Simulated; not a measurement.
# HfCaF6, r2SCAN: a self-consistent calculation at fixed positions

Program: an electronic-structure code (development build), plane waves with its own PAW datasets. The cell is a known structure type with other elements put in, at an estimated volume. It was generated, and needn't be a real material.

## Input

Lengths are in Å, energies in eV and positions fractional. Keys for the starting density, mixing and convergence are left out.

```yaml
crystal:
  lattice:
    - [2.762101, 4.784098, 0.0]
    - [-2.762101, 4.784098, 0.0]
    - [0.0, -3.189399, 4.884064]
  atoms:
    - { symbol: Hf, position: [0.0, 0.0, 0.0] }
    - { symbol: Ca, position: [0.5, 0.5, 0.5] }
    - { symbol: F, position: [0.22, 0.63, 0.775] }
    - { symbol: F, position: [0.925, 0.22, 0.775] }
    - { symbol: F, position: [0.63, 0.925, 0.775] }
    - { symbol: F, position: [0.78, 0.37, 0.225] }
    - { symbol: F, position: [0.075, 0.78, 0.225] }
    - { symbol: F, position: [0.37, 0.075, 0.225] }
kpoints:
  mp_grid: { grid: [4, 4, 4], shift: [0.0, 0.0, 0.0] }
magnetization:
  spin_polarized: false
scf:
  occupations: { method: fermi_dirac }
  lower_state_search: "off"
hamiltonian:
  pseudopotentials: { kind: paw }
  xc: r2scan
basis:
  ecutwfc: 500
```

## Result

- Free energy: -22428.5068 eV per cell, -2803.5634 eV per atom (its zero depends on the PAW datasets)
- Energy extrapolated to zero smearing: -22428.5068 eV per cell
- Valence electrons: 78
- k-points at the start of the run: 14
- Spin: not polarised

Electrons near each atom are the smooth valence density's integral over a sphere (radii in Å: Hf 1.40, Ca 1.40, F 0.96). The spheres may overlap, only waves up to 11 Å⁻¹ are summed, and the values aren't ionic charges.

| Atom | Electrons |
|---|---|
| Hf 1 | 24.76 |
| Ca 2 | 8.32 |
| F 3 | 6.79 |
| F 4 | 6.79 |
| F 5 | 6.79 |
| F 6 | 6.79 |
| F 7 | 6.79 |
| F 8 | 6.79 |

Long-wave Fourier components of the smooth valence density, as the integral over the cell of the density times exp(-iG·r), in electrons:

| h k l | d, Å | Re | Im |
|---|---|---|---|
| 0 0 1 | 4.884 | 20.1 | 0.00 |
| 1 0 0 | 4.548 | 18.8 | 0.00 |
| 0 1 0 | 4.548 | 18.8 | 0.00 |
| 1 1 -1 | 4.548 | 18.8 | 0.00 |
| 1 0 -1 | 4.006 | 29.9 | 0.00 |
| 0 1 -1 | 4.006 | 29.9 | 0.00 |
| 1 1 0 | 4.006 | 29.9 | 0.00 |
| 0 1 1 | 2.908 | 21.0 | 0.00 |
| 1 0 1 | 2.908 | 21.0 | 0.00 |
| 1 1 -2 | 2.908 | 21.0 | 0.00 |
| 1 -1 0 | 2.762 | 6.87 | 0.00 |
| 2 1 -1 | 2.762 | 6.87 | 0.00 |
| 1 2 -1 | 2.762 | 6.87 | 0.00 |
| 1 0 -2 | 2.499 | 7.37 | 0.00 |

This state isn't known to be the ground state.
